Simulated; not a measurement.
# Ge6Ta3, r2SCAN: a self-consistent calculation at fixed positions

Program: an electronic-structure code (development build), plane waves with its own PAW datasets. The cell is a slab in vacuum. It was generated, and needn't be a real material.

## Input

Lengths are in Å, energies in eV and positions fractional. Keys for the starting density, mixing and convergence are left out.

```yaml
crystal:
  lattice:
    - [8.790357, 0.0, 0.0]
    - [0.058116, -6.959666, 0.0]
    - [0.0, 0.0, 18.34408803]
  atoms:
    - { symbol: Ge, position: [0.550095, 0.504127, 0.53663546] }
    - { symbol: Ge, position: [0.954922, 0.834675, 0.46860813] }
    - { symbol: Ge, position: [0.795183, 0.162678, 0.46691304] }
    - { symbol: Ge, position: [0.203076, 0.506294, 0.534261] }
    - { symbol: Ge, position: [0.298742, 0.839476, 0.46638538] }
    - { symbol: Ge, position: [0.459605, 0.167483, 0.46937489] }
    - { symbol: Ta, position: [0.878143, 0.505207, 0.53086503] }
    - { symbol: Ta, position: [0.627595, 0.84456, 0.46850837] }
    - { symbol: Ta, position: [0.131672, 0.163104, 0.46336455] }
kpoints:
  mp_grid: { grid: [2, 3, 1], shift: [0.0, 0.5, 0.0] }
magnetization:
  spin_polarized: false
scf:
  occupations: { method: fermi_dirac }
  lower_state_search: "off"
hamiltonian:
  pseudopotentials: { kind: paw }
  xc: r2scan
efield:
  axis: 3
  dipole_correction: true
basis:
  ecutwfc: 500
```

## Result

- Free energy: -55636.3407 eV per cell, -6181.8156 eV per atom (its zero depends on the PAW datasets)
- Energy extrapolated to zero smearing: -55636.1160 eV per cell
- Valence electrons: 123
- k-points at the start of the run: 4
- Spin: not polarised

Electrons near each atom are the smooth valence density's integral over a sphere (radii in Å: Ge 1.40, Ta 1.40). The spheres may overlap, only waves up to 11 Å⁻¹ are summed, and the values aren't ionic charges.

| Atom | Electrons |
|---|---|
| Ge 1 | 12.67 |
| Ge 2 | 12.88 |
| Ge 3 | 12.85 |
| Ge 4 | 12.68 |
| Ge 5 | 12.77 |
| Ge 6 | 12.76 |
| Ta 7 | 10.80 |
| Ta 8 | 10.87 |
| Ta 9 | 10.82 |

Long-wave Fourier components of the smooth valence density, as its integral over the cell times exp(-iG·r), in electrons:

| h k l | d, Å | Re | Im |
|---|---|---|---|
| 0 0 1 | 18.344 | -118 | -7.91 |
| 0 0 2 | 9.172 | 106 | 14.8 |
| 1 0 0 | 8.790 | -0.92 | -0.20 |
| 1 0 1 | 7.927 | 0.97 | -0.51 |
| 1 0 -1 | 7.927 | 0.87 | 0.82 |
| 0 1 0 | 6.960 | 1.65 | 0.77 |
| 0 1 1 | 6.507 | -2.19 | -16.2 |
| 0 1 -1 | 6.507 | -1.11 | 14.6 |
| 1 0 2 | 6.346 | -1.07 | 1.21 |
| 1 0 -2 | 6.346 | -0.73 | -1.26 |
| 0 0 3 | 6.115 | -87.4 | -20.0 |
| 0 1 2 | 5.544 | 2.63 | 29.7 |
| 0 1 -2 | 5.544 | 0.66 | -28.1 |
| 1 1 0 | 5.479 | 2.31 | 4.00 |

This state isn't known to be the ground state.
